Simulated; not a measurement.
# Y4Na4O8, r2SCAN: a self-consistent calculation at fixed positions

Program: an electronic-structure code (development build), plane waves with its own PAW datasets. The cell matches entry 2106965 of the Crystallography Open Database, at 0.994 times its volume per atom.

## Input

Lengths are in Å, energies in eV and positions fractional. Keys for the starting density, mixing and convergence are left out.

```yaml
crystal:
  lattice:
    - [-0.06959, 6.575868, 3.302124]
    - [4.914698, 0.0, 3.302124]
    - [5.053879, 0.0, -3.302124]
  atoms:
    - { symbol: "Y", position: [0.624, 0.688, 0.062] }
    - { symbol: "Y", position: [0.376, 0.312, 0.938] }
    - { symbol: Na, position: [0.124, 0.438, 0.312] }
    - { symbol: Na, position: [0.876, 0.562, 0.688] }
    - { symbol: "Y", position: [0.092, 0.954, 0.796] }
    - { symbol: "Y", position: [0.908, 0.046, 0.204] }
    - { symbol: O, position: [0.624, 0.938, 0.272] }
    - { symbol: O, position: [0.624, 0.438, 0.852] }
    - { symbol: O, position: [0.376, 0.062, 0.728] }
    - { symbol: O, position: [0.376, 0.562, 0.148] }
    - { symbol: Na, position: [0.624, 0.188, 0.562] }
    - { symbol: Na, position: [0.376, 0.812, 0.438] }
    - { symbol: O, position: [0.125, 0.1685, 0.0435] }
    - { symbol: O, position: [0.125, 0.7065, 0.5815] }
    - { symbol: O, position: [0.875, 0.8315, 0.9565] }
    - { symbol: O, position: [0.875, 0.2935, 0.4185] }
kpoints:
  mp_grid: { grid: [3, 4, 4], shift: [0.0, 0.0, 0.0] }
magnetization:
  spin_polarized: false
scf:
  occupations: { method: fermi_dirac, width: 0.0532 }
  lower_state_search: "off"
hamiltonian:
  pseudopotentials: { kind: paw }
  xc: r2scan
basis:
  ecutwfc: 500
```

## Result

- Free energy: -25969.6857 eV per cell, -1623.1054 eV per atom (its zero depends on the PAW datasets)
- Energy extrapolated to zero smearing: -25969.6857 eV per cell
- Valence electrons: 128
- k-points at the start of the run: 26
- Spin: not polarised

Electrons near each atom are the smooth valence density's integral over a sphere (radii in Å: Y 1.40, Na 1.40, O 0.95). The spheres may overlap, only waves up to 11 Å⁻¹ are summed, and the values aren't ionic charges.

| Atom | Electrons |
|---|---|
| Y 1 | 9.06 |
| Y 2 | 9.06 |
| Na 3 | 8.46 |
| Na 4 | 8.46 |
| Y 5 | 9.08 |
| Y 6 | 9.08 |
| O 7 | 5.72 |
| O 8 | 5.72 |
| O 9 | 5.72 |
| O 10 | 5.72 |
| Na 11 | 8.44 |
| Na 12 | 8.44 |
| O 13 | 5.75 |
| O 14 | 5.75 |
| O 15 | 5.75 |
| O 16 | 5.75 |

Long-wave Fourier components of the smooth valence density, as its integral over the cell times exp(-iG·r), in electrons:

| h k l | d, Å | Re | Im |
|---|---|---|---|
| 1 0 0 | 6.576 | 2.07 | 0.00 |
| 0 0 1 | 5.121 | 5.25 | 0.00 |
| 1 0 -1 | 5.121 | -5.25 | 0.00 |
| 0 1 0 | 5.037 | 3.19 | 0.00 |
| 1 1 0 | 5.037 | 3.19 | 0.00 |
| 1 -1 -1 | 3.972 | 2.20 | 0.00 |
| 1 1 1 | 3.972 | -2.20 | 0.00 |
| 1 0 1 | 3.442 | -2.70 | 0.00 |
| 2 0 -1 | 3.442 | 2.70 | 0.00 |
| 1 -1 0 | 3.417 | 1.35 | 0.00 |
| 2 1 0 | 3.417 | 1.35 | 0.00 |
| 2 0 0 | 3.288 | 5.45 | 0.00 |
| 0 1 -1 | 2.951 | -1.14 | 0.00 |
| 2 1 -1 | 2.951 | 1.14 | 0.00 |

This state isn't known to be the ground state.
